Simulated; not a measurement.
# Li2CaF8Hf, PBE: a self-consistent calculation at fixed positions

Program: an electronic-structure code (development build), plane waves with its own PAW datasets. The cell is strained, with displaced atoms. It was generated, and needn't be a real material.

## Input

Lengths are in Å, energies in eV and positions fractional. Keys for the starting density, mixing and convergence are left out.

```yaml
crystal:
  lattice:
    - [0.006957, 5.027737, 0.022614]
    - [5.073696, 0.006957, -0.015113]
    - [2.555901, 2.494042, -5.184148]
  atoms:
    - { symbol: Li, position: [0.516357, 0.461966, 0.021794] }
    - { symbol: Ca, position: [0.002749, 0.971891, 0.018709] }
    - { symbol: F, position: [0.555163, 0.687185, 0.207445] }
    - { symbol: F, position: [0.29631, 0.717542, 0.842071] }
    - { symbol: F, position: [0.254771, 0.093664, 0.19842] }
    - { symbol: F, position: [0.844333, 0.465169, 0.823799] }
    - { symbol: F, position: [0.049691, 0.590956, 0.347989] }
    - { symbol: F, position: [0.395007, 0.35971, 0.627578] }
    - { symbol: F, position: [0.645398, 0.032249, 0.355561] }
    - { symbol: F, position: [0.982124, 0.027601, 0.633599] }
    - { symbol: Hf, position: [0.260644, 0.761555, 0.520601] }
    - { symbol: Li, position: [0.760732, 0.239408, 0.487891] }
kpoints:
  mp_grid: { grid: [4, 4, 4], shift: [0.0, 0.0, 0.5] }
magnetization:
  spin_polarized: false
scf:
  occupations: { method: fermi_dirac }
  lower_state_search: "off"
hamiltonian:
  pseudopotentials: { kind: paw }
  xc: pbe
basis:
  ecutwfc: 420
```

## Result

- Free energy: -24433.9661 eV per cell, -2036.1638 eV per atom (its zero depends on the PAW datasets)
- Energy extrapolated to zero smearing: -24433.9661 eV per cell
- Valence electrons: 98
- k-points at the start of the run: 32
- Spin: not polarised

Electrons near each atom are the smooth valence density's integral over a sphere (radii in Å: Li 1.40, Ca 1.40, F 0.96, Hf 1.40). The spheres may overlap, only waves up to 11 Å⁻¹ are summed, and the values aren't ionic charges.

| Atom | Electrons |
|---|---|
| Li 1 | 4.44 |
| Ca 2 | 8.62 |
| F 3 | 6.78 |
| F 4 | 6.79 |
| F 5 | 6.80 |
| F 6 | 6.77 |
| F 7 | 6.76 |
| F 8 | 6.77 |
| F 9 | 6.81 |
| F 10 | 6.78 |
| Hf 11 | 24.40 |
| Li 12 | 4.11 |

Long-wave Fourier components of the smooth valence density, as its integral over the cell times exp(-iG·r), in electrons:

| h k l | d, Å | Re | Im |
|---|---|---|---|
| 0 0 1 | 5.188 | -20.4 | -0.70 |
| 0 1 1 | 4.569 | 0.57 | -20.1 |
| 0 1 0 | 4.547 | 5.07 | 22.9 |
| 1 0 0 | 4.540 | 2.89 | -23.7 |
| 1 0 1 | 4.508 | 7.28 | 22.6 |
| 1 1 1 | 3.576 | -12.0 | 5.17 |
| 1 -1 0 | 3.566 | -13.9 | -0.99 |
| 1 -1 -1 | 2.953 | 19.9 | -2.59 |
| 1 1 0 | 2.947 | 26.4 | -2.50 |
| 1 1 2 | 2.941 | 22.8 | -4.31 |
| 1 -1 1 | 2.924 | 23.6 | -5.59 |
| 0 1 2 | 2.866 | 1.13 | 2.09 |
| 1 0 -1 | 2.861 | -1.08 | 7.82 |
| 0 1 -1 | 2.850 | -3.20 | -1.91 |

This state isn't known to be the ground state.
